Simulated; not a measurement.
# Cs2Cl4Ag2H4Ti2Fe2, revPBE: a self-consistent calculation at fixed positions

Program: an electronic-structure code (development build), plane waves with its own PAW datasets. The cell is a stack of two films. It was generated, and needn't be a real material.

## Input

Lengths are in Å, energies in eV and positions fractional. Keys for the starting density, mixing and convergence are left out.

```yaml
crystal:
  lattice:
    - [4.486417, 0.014821, 0.027805]
    - [-0.304025, -5.655911, -0.065817]
    - [0.079003, 0.148033, 12.749043]
  atoms:
    - { symbol: Cs, position: [0.107004, 0.993952, 0.238589], spin: 0.0 }
    - { symbol: Cs, position: [0.10513, 0.471962, 0.483947], spin: 0.0 }
    - { symbol: Cl, position: [0.62439, 0.970729, 0.047648], spin: 0.0 }
    - { symbol: Cl, position: [0.603171, 0.4664, 0.695099], spin: 0.0 }
    - { symbol: Ag, position: [0.610393, 0.9775, 0.662286], spin: 0.0 }
    - { symbol: Ag, position: [0.623323, 0.477138, 0.078333], spin: 0.0 }
    - { symbol: Cl, position: [0.623551, 0.942712, 0.470353], spin: 0.0 }
    - { symbol: Cl, position: [0.626103, 0.507929, 0.25471], spin: 0.0 }
    - { symbol: H, position: [0.133104, 0.54659, 0.897707], spin: 0.0 }
    - { symbol: Ti, position: [0.896211, 0.220412, 0.850267], spin: 1.0 }
    - { symbol: Ti, position: [0.375108, 0.88538, 0.931833], spin: 1.0 }
    - { symbol: H, position: [0.107497, 0.931711, 0.801678], spin: 0.0 }
    - { symbol: H, position: [0.61017, 0.431591, 0.799861], spin: 0.0 }
    - { symbol: H, position: [0.606311, 0.926322, 0.795809], spin: 0.0 }
    - { symbol: Fe, position: [0.369552, 0.407807, 0.931353], spin: 4.0 }
    - { symbol: Fe, position: [0.864989, 0.688438, 0.85736], spin: 4.0 }
kpoints:
  mp_grid: { grid: [4, 3, 2], shift: [0.0, 0.0, 0.5] }
magnetization:
  spin_polarized: true
scf:
  occupations: { method: fermi_dirac }
hamiltonian:
  pseudopotentials: { kind: paw }
  xc: revpbe
total_charge: -1
basis:
  ecutwfc: 420
```

## Result

- Free energy: -44905.9469 eV per cell, -2806.6217 eV per atom (its zero depends on the PAW datasets)
- Energy extrapolated to zero smearing: -44905.8277 eV per cell
- Valence electrons: 145
- k-points at the start of the run: 12
- Spin: collinear
- Total spin moment of the cell: about 3.0 μB

Electrons near each atom are the smooth valence density's integral over a sphere (radii in Å: Cs 1.40, Cl 1.28, Ag 1.40, H 0.66, Ti 1.40, Fe 1.40). The spheres may overlap, only waves up to 11 Å⁻¹ are summed, and the values aren't ionic charges. The spin moments are the program's own, from other spheres that don't overlap.

| Atom | Electrons | Spin moment, μB |
|---|---|---|
| Cs 1 | 6.73 | 0.00 |
| Cs 2 | 6.73 | 0.00 |
| Cl 3 | 6.64 | 0.01 |
| Cl 4 | 6.46 | 0.00 |
| Ag 5 | 18.12 | 0.00 |
| Ag 6 | 18.35 | 0.04 |
| Cl 7 | 6.27 | 0.00 |
| Cl 8 | 6.36 | 0.00 |
| H 9 | 0.85 | 0.00 |
| Ti 10 | 10.88 | -0.34 |
| Ti 11 | 11.59 | -0.26 |
| H 12 | 0.66 | 0.00 |
| H 13 | 0.82 | -0.02 |
| H 14 | 0.70 | 0.00 |
| Fe 15 | 16.10 | 1.40 |
| Fe 16 | 15.75 | 1.77 |

Long-wave Fourier components of the smooth valence density, as its integral over the cell times exp(-iG·r), in electrons:

| h k l | d, Å | Re | Im |
|---|---|---|---|
| 0 0 1 | 12.746 | 39.5 | 30.7 |
| 0 0 2 | 6.373 | 9.75 | 12.2 |
| 0 1 0 | 5.654 | -8.28 | 4.12 |
| 0 1 -1 | 5.213 | -18.0 | -11.1 |
| 0 1 1 | 5.125 | -24.6 | 8.70 |
| 1 0 0 | 4.479 | -29.6 | 27.6 |
| 0 1 -2 | 4.278 | -7.46 | 6.39 |
| 0 0 3 | 4.249 | -2.16 | 15.1 |
| 1 0 1 | 4.240 | -19.3 | -1.44 |
| 1 0 -1 | 4.211 | 0.20 | 1.69 |
| 0 1 2 | 4.182 | -14.4 | -9.15 |
| 1 0 2 | 3.684 | 3.31 | 12.5 |
| 1 0 -2 | 3.645 | -29.5 | -36.9 |
| 1 -1 0 | 3.612 | 6.73 | -0.70 |

This state isn't known to be the ground state.
